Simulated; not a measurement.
# Cu4K4Se4, PBE: a self-consistent calculation at fixed positions

Program: an electronic-structure code (development build), plane waves with its own PAW datasets. The cell is a slab in vacuum. It was generated, and needn't be a real material.

## Input

Lengths are in Å, energies in eV and positions fractional. Keys for the starting density, mixing and convergence are left out.

```yaml
crystal:
  lattice:
    - [4.236757, 0.0, 0.0]
    - [1.927166, -3.809939, 0.0]
    - [0.0, 0.0, 27.908342]
  atoms:
    - { symbol: Cu, position: [0.244037, 0.377039, 0.040261] }
    - { symbol: Cu, position: [0.036192, 0.46368, 0.385521] }
    - { symbol: Cu, position: [0.470629, 0.774522, 0.216943] }
    - { symbol: Cu, position: [0.176853, 0.941142, 0.562664] }
    - { symbol: K, position: [0.906091, 0.067127, 0.135759] }
    - { symbol: K, position: [0.639793, 0.137001, 0.482984] }
    - { symbol: K, position: [0.672636, 0.116339, 0.306088] }
    - { symbol: K, position: [0.475018, 0.285936, 0.655573] }
    - { symbol: Se, position: [0.08838, 0.455544, 0.218196] }
    - { symbol: Se, position: [0.8689, 0.514637, 0.571684] }
    - { symbol: Se, position: [0.636997, 0.645217, 0.043314] }
    - { symbol: Se, position: [0.345419, 0.844306, 0.398405] }
kpoints:
  mp_grid: { grid: [5, 5, 1], shift: [0.0, 0.0, 0.0] }
magnetization:
  spin_polarized: false
scf:
  occupations: { method: fermi_dirac }
  lower_state_search: "off"
hamiltonian:
  pseudopotentials: { kind: paw }
  xc: pbe
basis:
  ecutwfc: 420
```

## Result

- Free energy: -54533.9201 eV per cell, -4544.4933 eV per atom (its zero depends on the PAW datasets)
- Energy extrapolated to zero smearing: -54533.8746 eV per cell
- Valence electrons: 176
- k-points at the start of the run: 13
- Spin: not polarised

Electrons near each atom are the smooth valence density's integral over a sphere (radii in Å: Cu 1.40, K 1.40, Se 1.40). The spheres may overlap, only waves up to 11 Å⁻¹ are summed, and the values aren't ionic charges.

| Atom | Electrons |
|---|---|
| Cu 1 | 18.37 |
| Cu 2 | 18.41 |
| Cu 3 | 18.45 |
| Cu 4 | 18.51 |
| K 5 | 7.85 |
| K 6 | 7.87 |
| K 7 | 7.84 |
| K 8 | 7.82 |
| Se 9 | 15.09 |
| Se 10 | 15.13 |
| Se 11 | 15.02 |
| Se 12 | 15.06 |

Long-wave Fourier components of the smooth valence density, as its integral over the cell times exp(-iG·r), in electrons:

| h k l | d, Å | Re | Im |
|---|---|---|---|
| 0 0 1 | 27.908 | -29.1 | -59.6 |
| 0 0 2 | 13.954 | 25.8 | -31.9 |
| 0 0 3 | 9.303 | 10.0 | 4.72 |
| 0 0 4 | 6.977 | 0.86 | -20.9 |
| 0 0 5 | 5.582 | 63.1 | -14.4 |
| 0 0 6 | 4.651 | -33.9 | -81.6 |
| 0 0 7 | 3.987 | -10.5 | 6.12 |
| 0 1 0 | 3.810 | -22.1 | 7.75 |
| 1 0 0 | 3.781 | 3.91 | -22.4 |
| 0 1 1 | 3.775 | -6.07 | 7.74 |
| 0 1 -1 | 3.775 | -29.4 | -13.7 |
| 1 0 1 | 3.746 | -25.9 | 5.73 |
| 1 0 -1 | 3.746 | -8.15 | 2.31 |
| 0 1 2 | 3.675 | -5.48 | -1.06 |

This state isn't known to be the ground state.
